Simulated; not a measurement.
# N8Be4Si4, r2SCAN: a self-consistent calculation at fixed positions

Program: an electronic-structure code (development build), plane waves with its own PAW datasets. The cell is a slab in vacuum. It was generated, and needn't be a real material.

## Input

Lengths are in Å, energies in eV and positions fractional. Keys for the starting density, mixing and convergence are left out.

```yaml
crystal:
  lattice:
    - [4.811102, 0.0, 0.0]
    - [-0.107828, -5.912101, 0.0]
    - [0.0, 0.0, 21.38685882]
  atoms:
    - { symbol: "N", position: [0.390188, 0.169136, 0.52774393] }
    - { symbol: "N", position: [0.885029, 0.854358, 0.47912756] }
    - { symbol: "N", position: [0.867383, 0.660981, 0.60255968] }
    - { symbol: "N", position: [0.35674, 0.381382, 0.40180288] }
    - { symbol: Be, position: [0.980565, 0.674242, 0.52138677] }
    - { symbol: Be, position: [0.484795, 0.398809, 0.47338854] }
    - { symbol: Be, position: [0.516999, 0.159538, 0.59890975] }
    - { symbol: Be, position: [0.004329, 0.901877, 0.39829238] }
    - { symbol: "N", position: [0.376481, 0.651024, 0.52552547] }
    - { symbol: "N", position: [0.866067, 0.402174, 0.47678284] }
    - { symbol: "N", position: [0.853994, 0.165624, 0.60025524] }
    - { symbol: "N", position: [0.338416, 0.852784, 0.40087181] }
    - { symbol: Si, position: [0.011145, 0.159709, 0.51766946] }
    - { symbol: Si, position: [0.498642, 0.89372, 0.48362258] }
    - { symbol: Si, position: [0.484101, 0.692783, 0.60095858] }
    - { symbol: Si, position: [0.995532, 0.406295, 0.39744032] }
kpoints:
  mp_grid: { grid: [4, 3, 1], shift: [0.5, 0.0, 0.0] }
magnetization:
  spin_polarized: false
scf:
  occupations: { method: fermi_dirac }
  lower_state_search: "off"
hamiltonian:
  pseudopotentials: { kind: paw }
  xc: r2scan
efield:
  axis: 3
  dipole_correction: true
  amplitude: 0.006
basis:
  ecutwfc: 500
```

## Result

- Free energy: -6004.4332 eV per cell, -375.2771 eV per atom (its zero depends on the PAW datasets)
- Energy extrapolated to zero smearing: -6004.3165 eV per cell
- Valence electrons: 64
- k-points at the start of the run: 6
- Spin: not polarised

Electrons near each atom are the smooth valence density's integral over a sphere (radii in Å: N 1.02, Be 1.31, Si 1.40). The spheres may overlap, only waves up to 11 Å⁻¹ are summed, and the values aren't ionic charges.

| Atom | Electrons |
|---|---|
| N 1 | 5.11 |
| N 2 | 5.13 |
| N 3 | 4.61 |
| N 4 | 4.79 |
| Be 5 | 3.48 |
| Be 6 | 2.96 |
| Be 7 | 2.74 |
| Be 8 | 2.23 |
| N 9 | 5.19 |
| N 10 | 5.09 |
| N 11 | 4.69 |
| N 12 | 4.68 |
| Si 13 | 4.25 |
| Si 14 | 4.37 |
| Si 15 | 3.92 |
| Si 16 | 3.92 |

Long-wave Fourier components of the smooth valence density, as its integral over the cell times exp(-iG·r), in electrons:

| h k l | d, Å | Re | Im |
|---|---|---|---|
| 0 0 1 | 21.387 | -56.6 | 0.33 |
| 0 0 2 | 10.693 | 38.0 | -0.53 |
| 0 0 3 | 7.129 | -16.5 | 0.55 |
| 0 1 0 | 5.912 | -1.86 | 1.72 |
| 0 1 1 | 5.698 | 0.60 | -0.36 |
| 0 1 -1 | 5.698 | 2.12 | -2.52 |
| 0 0 4 | 5.347 | 0.65 | -0.44 |
| 0 1 2 | 5.174 | 0.69 | -0.95 |
| 0 1 -2 | 5.174 | -1.06 | 2.50 |
| 1 0 0 | 4.810 | 0.28 | -0.36 |
| 1 0 1 | 4.693 | -6.59 | 2.02 |
| 1 0 -1 | 4.693 | 6.36 | -1.42 |
| 0 1 3 | 4.551 | -1.18 | 1.62 |
| 0 1 -3 | 4.551 | -0.74 | -1.87 |

This state isn't known to be the ground state.
